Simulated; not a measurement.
# Pb2Ti2O6, r2SCAN: a self-consistent calculation at fixed positions

Program: an electronic-structure code (development build), plane waves with its own PAW datasets. The cell matches entry 9011193 of the Crystallography Open Database, at 1.023 times its volume per atom.

## Input

Lengths are in Å, energies in eV and positions fractional. Keys for the starting density, mixing and convergence are left out.

```yaml
crystal:
  lattice:
    - [4.00016112, 4.00016112, 0.0]
    - [0.0, 4.00016112, 4.00016112]
    - [4.00016112, 0.0, 4.00016112]
  atoms:
    - { symbol: Pb, position: [0.0, 0.0, 0.0] }
    - { symbol: Pb, position: [0.5, 0.5, 0.5] }
    - { symbol: Ti, position: [0.25, 0.25, 0.25] }
    - { symbol: Ti, position: [0.75, 0.75, 0.75] }
    - { symbol: O, position: [0.0, 0.5, 0.5] }
    - { symbol: O, position: [0.5, 0.0, 0.0] }
    - { symbol: O, position: [0.0, 0.0, 0.5] }
    - { symbol: O, position: [0.5, 0.5, 0.0] }
    - { symbol: O, position: [0.0, 0.5, 0.0] }
    - { symbol: O, position: [0.5, 0.0, 0.5] }
kpoints:
  mp_grid: { grid: [4, 4, 4], shift: [0.0, 0.0, 0.0] }
magnetization:
  spin_polarized: true
scf:
  occupations: { method: fermi_dirac }
hamiltonian:
  pseudopotentials: { kind: paw }
  xc: r2scan
basis:
  ecutwfc: 500
```

## Result

- Free energy: -32271.3514 eV per cell, -3227.1351 eV per atom (its zero depends on the PAW datasets)
- Energy extrapolated to zero smearing: -32271.3514 eV per cell
- Valence electrons: 88
- k-points at the start of the run: 8
- Spin: collinear, with every site's spin moment under 0.01 μB

Electrons near each atom are the smooth valence density's integral over a sphere (radii in Å: Pb 1.40, Ti 1.40, O 0.95). The spheres may overlap, only waves up to 11 Å⁻¹ are summed, and the values aren't ionic charges.

| Atom | Electrons |
|---|---|
| Pb 1 | 11.74 |
| Pb 2 | 11.74 |
| Ti 3 | 11.58 |
| Ti 4 | 11.58 |
| O 5 | 5.70 |
| O 6 | 5.70 |
| O 7 | 5.70 |
| O 8 | 5.70 |
| O 9 | 5.70 |
| O 10 | 5.70 |

Long-wave Fourier components of the smooth valence density, as its integral over the cell times exp(-iG·r), in electrons:

| h k l | d, Å | Re | Im |
|---|---|---|---|
| 0 1 1 | 4.000 | -8.70 | 0.00 |
| 1 0 1 | 4.000 | -8.70 | 0.00 |
| 1 1 0 | 4.000 | -8.70 | 0.00 |
| 0 1 -1 | 2.829 | 18.8 | 0.00 |
| 1 0 -1 | 2.829 | 18.8 | 0.00 |
| 1 1 2 | 2.829 | 18.8 | 0.00 |
| 1 2 1 | 2.829 | 18.8 | 0.00 |
| 1 -1 0 | 2.829 | 18.8 | 0.00 |
| 2 1 1 | 2.829 | 18.8 | 0.00 |
| 0 0 2 | 2.309 | 21.5 | 0.00 |
| 0 2 0 | 2.309 | 21.5 | 0.00 |
| 2 0 0 | 2.309 | 21.5 | 0.00 |
| 2 2 2 | 2.309 | 21.5 | 0.00 |
| 0 2 2 | 2.000 | 36.4 | 0.00 |

This state isn't known to be the ground state.
